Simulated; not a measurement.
# SnCoS4Cu2, PBEsol with spin-orbit coupling: a self-consistent calculation at fixed positions

Program: an electronic-structure code (development build), plane waves with its own PAW datasets. The cell is strained, with displaced atoms. It was generated, and needn't be a real material.

## Input

Lengths are in Å, energies in eV and positions fractional. Keys for the starting density, mixing and convergence are left out.

```yaml
crystal:
  lattice:
    - [0.060607, 5.499508, -0.01006]
    - [4.947972, 0.060607, -0.11238]
    - [2.616647, 2.790116, -5.44811]
  atoms:
    - { symbol: Sn, position: [0.488358, 0.484745, 0.006972] }
    - { symbol: Co, position: [0.019184, 0.074256, 0.973193] }
    - { symbol: S, position: [0.390921, 0.379479, 0.739002] }
    - { symbol: S, position: [0.646686, 0.10055, 0.256889] }
    - { symbol: S, position: [0.883432, 0.87644, 0.743878] }
    - { symbol: S, position: [0.112149, 0.620506, 0.276768] }
    - { symbol: Cu, position: [0.761227, 0.260019, 0.499377] }
    - { symbol: Cu, position: [0.274193, 0.745684, 0.470518] }
kpoints:
  mp_grid: { grid: [4, 4, 4], shift: [0.0, 0.0, 0.0] }
magnetization:
  noncollinear: true
  spin_orbit: true
scf:
  occupations: { method: fermi_dirac }
hamiltonian:
  pseudopotentials: { kind: paw_fr }
  xc: pbesol
basis:
  ecutwfc: 420
```

## Result

- Free energy: -27764.2435 eV per cell, -3470.5304 eV per atom (its zero depends on the PAW datasets)
- Energy extrapolated to zero smearing: -27764.1221 eV per cell
- Valence electrons: 93
- k-points at the start of the run: 36
- Spin: spinor wavefunctions, with every site's spin moment under 0.01 μB

Electrons near each atom are the smooth valence density's integral over a sphere (radii in Å: Sn 1.40, Co 1.39, S 1.32, Cu 1.40). The spheres may overlap, only waves up to 11 Å⁻¹ are summed, and the values aren't ionic charges.

| Atom | Electrons |
|---|---|
| Sn 1 | 12.55 |
| Co 2 | 16.82 |
| S 3 | 5.68 |
| S 4 | 5.54 |
| S 5 | 5.42 |
| S 6 | 5.57 |
| Cu 7 | 18.98 |
| Cu 8 | 18.96 |

Long-wave Fourier components of the smooth valence density, as its integral over the cell times exp(-iG·r), in electrons:

| h k l | d, Å | Re | Im |
|---|---|---|---|
| 0 0 1 | 5.383 | -9.29 | -1.11 |
| 1 0 1 | 4.902 | 2.52 | 0.08 |
| 1 0 0 | 4.891 | 3.18 | -1.61 |
| 0 1 1 | 4.569 | 8.74 | -5.22 |
| 0 1 0 | 4.420 | 1.43 | -7.07 |
| 1 1 1 | 3.719 | -9.48 | -3.37 |
| 1 -1 0 | 3.635 | -8.80 | 7.75 |
| 1 1 2 | 3.111 | 48.9 | -11.7 |
| 1 -1 -1 | 3.055 | 48.4 | -13.6 |
| 1 1 0 | 3.011 | 47.5 | 1.03 |
| 1 0 2 | 3.009 | 8.41 | 3.20 |
| 1 0 -1 | 3.001 | 7.29 | -4.62 |
| 1 -1 1 | 2.971 | 49.0 | 15.7 |
| 0 1 2 | 2.966 | -2.82 | -3.35 |

A later search on this cell and these settings reached a state 45 meV per atom lower, so the state above isn't the ground state.
